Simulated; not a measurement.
# Mg2O8, r2SCAN: a self-consistent calculation at fixed positions

Program: an electronic-structure code (development build), plane waves with its own PAW datasets. The cell is a known structure type with other elements put in, then strained and with its atoms displaced. It was generated, and needn't be a real material.

## Input

Lengths are in Å, energies in eV and positions fractional. Keys for the starting density, mixing and convergence are left out.

```yaml
crystal:
  lattice:
    - [4.715599, -0.014, -0.002015]
    - [-2.364025, 1.408102, 5.020472]
    - [2.369924, -4.088602, -0.033417]
  atoms:
    - { symbol: Mg, position: [0.000891, 0.005339, 0.965155] }
    - { symbol: Mg, position: [0.477104, 0.49055, 0.502918] }
    - { symbol: O, position: [0.236043, 0.737198, 0.2424] }
    - { symbol: O, position: [0.757166, 0.234201, 0.717668] }
    - { symbol: O, position: [0.539595, 0.755654, 0.234056] }
    - { symbol: O, position: [0.253138, 0.747311, 0.978356] }
    - { symbol: O, position: [0.004526, 0.744119, 0.513911] }
    - { symbol: O, position: [0.480598, 0.247637, 0.754573] }
    - { symbol: O, position: [0.760677, 0.244967, 0.018572] }
    - { symbol: O, position: [0.987936, 0.25025, 0.480517] }
kpoints:
  mp_grid: { grid: [5, 4, 5], shift: [0.0, 0.5, 0.5] }
magnetization:
  spin_polarized: false
scf:
  occupations: { method: fermi_dirac }
  lower_state_search: "off"
hamiltonian:
  pseudopotentials: { kind: paw }
  xc: r2scan
basis:
  ecutwfc: 500
```

## Result

- Free energy: -8379.9468 eV per cell, -837.9947 eV per atom (its zero depends on the PAW datasets)
- Energy extrapolated to zero smearing: -8379.9467 eV per cell
- Valence electrons: 68
- k-points at the start of the run: 50
- Spin: not polarised

Electrons near each atom are the smooth valence density's integral over a sphere (radii in Å: Mg 1.40, O 0.95). The spheres may overlap, only waves up to 11 Å⁻¹ are summed, and the values aren't ionic charges.

| Atom | Electrons |
|---|---|
| Mg 1 | 9.51 |
| Mg 2 | 9.14 |
| O 3 | 6.91 |
| O 4 | 7.12 |
| O 5 | 5.86 |
| O 6 | 6.16 |
| O 7 | 6.31 |
| O 8 | 6.13 |
| O 9 | 5.82 |
| O 10 | 6.62 |

Long-wave Fourier components of the smooth valence density, as its integral over the cell times exp(-iG·r), in electrons:

| h k l | d, Å | Re | Im |
|---|---|---|---|
| 0 1 0 | 5.008 | 0.27 | -0.74 |
| 1 -1 1 | 3.958 | 1.73 | 1.85 |
| 1 0 0 | 3.938 | 1.08 | -0.30 |
| 0 0 1 | 3.923 | -0.18 | 1.72 |
| 0 1 -1 | 3.611 | -1.06 | -0.59 |
| 1 0 1 | 3.582 | -0.79 | 0.77 |
| 1 -1 0 | 3.569 | -2.46 | 2.08 |
| 1 -2 1 | 2.780 | 27.1 | 1.79 |
| 1 1 0 | 2.771 | 27.7 | 2.01 |
| 0 1 1 | 2.742 | 27.2 | 3.34 |
| 0 2 0 | 2.504 | -16.4 | -1.48 |
| 0 2 -1 | 2.438 | -0.62 | -2.79 |
| 1 1 1 | 2.412 | -1.16 | 0.11 |
| 1 -2 0 | 2.410 | -0.92 | 0.14 |

This state isn't known to be the ground state.
